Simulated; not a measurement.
# Pd2Sb2, PBE: a self-consistent calculation at fixed positions

Program: an electronic-structure code (development build), plane waves with its own PAW datasets. The cell is a known structure type with other elements put in, then strained and with its atoms displaced. It was generated, and needn't be a real material.

## Input

Lengths are in Å, energies in eV and positions fractional. Keys for the starting density, mixing and convergence are left out.

```yaml
crystal:
  lattice:
    - [4.094238, -0.016246, 0.002812]
    - [-2.061188, 3.54099, -0.00169]
    - [0.003917, -0.000456, 5.732573]
  atoms:
    - { symbol: Pd, position: [0.014387, 0.990814, 0.970586] }
    - { symbol: Pd, position: [0.104606, 0.06187, 0.490013] }
    - { symbol: Sb, position: [0.232981, 0.543832, 0.220996] }
    - { symbol: Sb, position: [0.671103, 0.4016, 0.715963] }
kpoints:
  mp_grid: { grid: [5, 5, 3], shift: [0.5, 0.5, 0.5] }
magnetization:
  spin_polarized: false
scf:
  occupations: { method: fermi_dirac }
  lower_state_search: "off"
hamiltonian:
  pseudopotentials: { kind: paw }
  xc: pbe
basis:
  ecutwfc: 420
```

## Result

- Free energy: -26914.6716 eV per cell, -6728.6679 eV per atom (its zero depends on the PAW datasets)
- Energy extrapolated to zero smearing: -26914.6339 eV per cell
- Valence electrons: 66
- k-points at the start of the run: 38
- Spin: not polarised

Electrons near each atom are the smooth valence density's integral over a sphere (radii in Å: Pd 1.40, Sb 1.40). The spheres may overlap, only waves up to 11 Å⁻¹ are summed, and the values aren't ionic charges.

| Atom | Electrons |
|---|---|
| Pd 1 | 17.52 |
| Pd 2 | 17.66 |
| Sb 3 | 13.30 |
| Sb 4 | 13.27 |

Long-wave Fourier components of the smooth valence density, as its integral over the cell times exp(-iG·r), in electrons:

| h k l | d, Å | Re | Im |
|---|---|---|---|
| 0 0 1 | 5.733 | -0.62 | 1.84 |
| 1 -1 0 | 3.555 | 20.6 | -6.04 |
| 0 1 0 | 3.533 | 7.36 | -7.31 |
| 1 0 0 | 3.530 | 19.6 | -10.3 |
| 1 -1 1 | 3.023 | 16.6 | 8.38 |
| 1 -1 -1 | 3.019 | -17.1 | 1.16 |
| 0 1 -1 | 3.008 | -6.29 | 3.87 |
| 1 0 1 | 3.007 | -13.2 | -0.60 |
| 0 1 1 | 3.007 | 7.65 | 9.43 |
| 1 0 -1 | 3.005 | 19.8 | 6.33 |
| 0 0 2 | 2.866 | 5.98 | -1.10 |
| 1 -1 2 | 2.233 | 19.4 | 2.14 |
| 1 -1 -2 | 2.230 | 19.0 | -8.51 |
| 1 0 2 | 2.226 | 17.9 | -0.10 |

This state isn't known to be the ground state.
